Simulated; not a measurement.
# F6CdSn, r2SCAN: a self-consistent calculation at fixed positions

Program: an electronic-structure code (development build), plane waves with its own PAW datasets. The cell is strained, with displaced atoms. It was generated, and needn't be a real material.

## Input

Lengths are in Å, energies in eV and positions fractional. Keys for the starting density, mixing and convergence are left out.

```yaml
crystal:
  lattice:
    - [5.265837, -0.045509, 0.001009]
    - [-2.672331, 4.425461, -0.016952]
    - [0.027182, -2.952193, 4.719665]
  atoms:
    - { symbol: F, position: [0.414141, 0.175904, 0.256759] }
    - { symbol: F, position: [0.998345, 0.363341, 0.221593] }
    - { symbol: F, position: [0.781537, 0.821105, 0.259034] }
    - { symbol: F, position: [0.570385, 0.862327, 0.812934] }
    - { symbol: F, position: [0.024909, 0.586838, 0.773765] }
    - { symbol: F, position: [0.202053, 0.200315, 0.72868] }
    - { symbol: Cd, position: [0.473572, 0.040613, 0.569002] }
    - { symbol: Sn, position: [0.04623, 0.02201, 0.008848] }
kpoints:
  mp_grid: { grid: [4, 5, 4], shift: [0.0, 0.0, 0.5] }
magnetization:
  spin_polarized: false
scf:
  occupations: { method: fermi_dirac }
  lower_state_search: "off"
hamiltonian:
  pseudopotentials: { kind: paw }
  xc: r2scan
basis:
  ecutwfc: 500
```

## Result

- Free energy: -19166.2274 eV per cell, -2395.7784 eV per atom (its zero depends on the PAW datasets)
- Energy extrapolated to zero smearing: -19166.2274 eV per cell
- Valence electrons: 76
- k-points at the start of the run: 40
- Spin: not polarised

Electrons near each atom are the smooth valence density's integral over a sphere (radii in Å: F 0.96, Cd 1.40, Sn 1.40). The spheres may overlap, only waves up to 11 Å⁻¹ are summed, and the values aren't ionic charges.

| Atom | Electrons |
|---|---|
| F 1 | 6.78 |
| F 2 | 6.84 |
| F 3 | 6.69 |
| F 4 | 6.71 |
| F 5 | 6.72 |
| F 6 | 6.74 |
| Cd 7 | 18.58 |
| Sn 8 | 12.91 |

Long-wave Fourier components of the smooth valence density, as the integral over the cell of the density times exp(-iG·r), in electrons:

| h k l | d, Å | Re | Im |
|---|---|---|---|
| 0 0 1 | 4.709 | -1.43 | 5.76 |
| 1 -1 0 | 4.329 | -3.42 | -4.37 |
| 1 0 0 | 4.270 | -1.66 | -6.68 |
| 0 1 -1 | 4.212 | 0.10 | -0.31 |
| 1 -1 1 | 3.835 | 17.9 | -2.64 |
| 1 0 -1 | 3.792 | 14.1 | 7.23 |
| 0 1 0 | 3.724 | 25.8 | -7.52 |
| 1 -1 -1 | 2.785 | 15.7 | 14.4 |
| 1 0 1 | 2.770 | 25.4 | -4.12 |
| 0 1 -2 | 2.765 | 23.2 | 7.89 |
| 2 -1 0 | 2.633 | 5.70 | 5.66 |
| 1 -2 1 | 2.583 | -3.61 | 3.40 |
| 1 1 -1 | 2.545 | 12.4 | 1.19 |
| 1 -1 2 | 2.405 | -6.65 | 0.26 |

This state isn't known to be the ground state.
